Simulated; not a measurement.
# Sr2Hg2Br2, PBE: a self-consistent calculation at fixed positions

Program: an electronic-structure code (development build), plane waves with its own PAW datasets. The cell is a known structure type with other elements put in, at an estimated volume. It was generated, and needn't be a real material.

## Input

Lengths are in Å, energies in eV and positions fractional. Keys for the starting density, mixing and convergence are left out.

```yaml
crystal:
  lattice:
    - [4.891881, 0.0, 0.0]
    - [-2.445941, 4.236494, 0.0]
    - [0.0, 0.0, 8.955307]
  atoms:
    - { symbol: Sr, position: [0.0, 0.0, 0.0] }
    - { symbol: Sr, position: [0.0, 0.0, 0.5] }
    - { symbol: Hg, position: [0.3333, 0.6667, 0.75] }
    - { symbol: Hg, position: [0.6666, 0.3333, 0.25] }
    - { symbol: Br, position: [0.3333, 0.6667, 0.25] }
    - { symbol: Br, position: [0.6666, 0.3333, 0.75] }
kpoints:
  mp_grid: { grid: [4, 4, 2], shift: [0.0, 0.0, 0.5] }
magnetization:
  spin_polarized: false
scf:
  occupations: { method: fermi_dirac, width: 0.0451 }
  lower_state_search: "off"
hamiltonian:
  pseudopotentials: { kind: paw }
  xc: pbe
basis:
  ecutwfc: 420
```

## Result

- Free energy: -40284.8103 eV per cell, -6714.1351 eV per atom (its zero depends on the PAW datasets)
- Energy extrapolated to zero smearing: -40284.7782 eV per cell
- Valence electrons: 74
- k-points at the start of the run: 7
- Spin: not polarised

Electrons near each atom are the smooth valence density's integral over a sphere (radii in Å: Sr 1.40, Hg 1.40, Br 1.40). The spheres may overlap, only waves up to 11 Å⁻¹ are summed, and the values aren't ionic charges.

| Atom | Electrons |
|---|---|
| Sr 1 | 7.95 |
| Sr 2 | 7.95 |
| Hg 3 | 18.65 |
| Hg 4 | 18.65 |
| Br 5 | 6.10 |
| Br 6 | 6.10 |

Long-wave Fourier components of the smooth valence density, as its integral over the cell times exp(-iG·r), in electrons:

| h k l | d, Å | Re | Im |
|---|---|---|---|
| 0 0 2 | 4.478 | -28.1 | 0.00 |
| 0 1 0 | 4.237 | -7.66 | 0.00 |
| 1 -1 0 | 4.237 | -7.67 | -0.01 |
| 1 0 0 | 4.237 | -7.67 | -0.01 |
| 0 1 1 | 3.830 | -18.7 | 0.00 |
| 0 1 -1 | 3.830 | 18.7 | 0.00 |
| 1 0 1 | 3.830 | 18.7 | 0.01 |
| 1 0 -1 | 3.830 | -18.7 | -0.01 |
| 1 -1 1 | 3.830 | -18.7 | -0.01 |
| 1 -1 -1 | 3.830 | 18.7 | 0.01 |
| 0 1 2 | 3.077 | 25.2 | 0.00 |
| 0 1 -2 | 3.077 | 25.2 | 0.00 |
| 1 0 2 | 3.077 | 25.2 | 0.00 |
| 1 0 -2 | 3.077 | 25.2 | 0.00 |

This state isn't known to be the ground state.
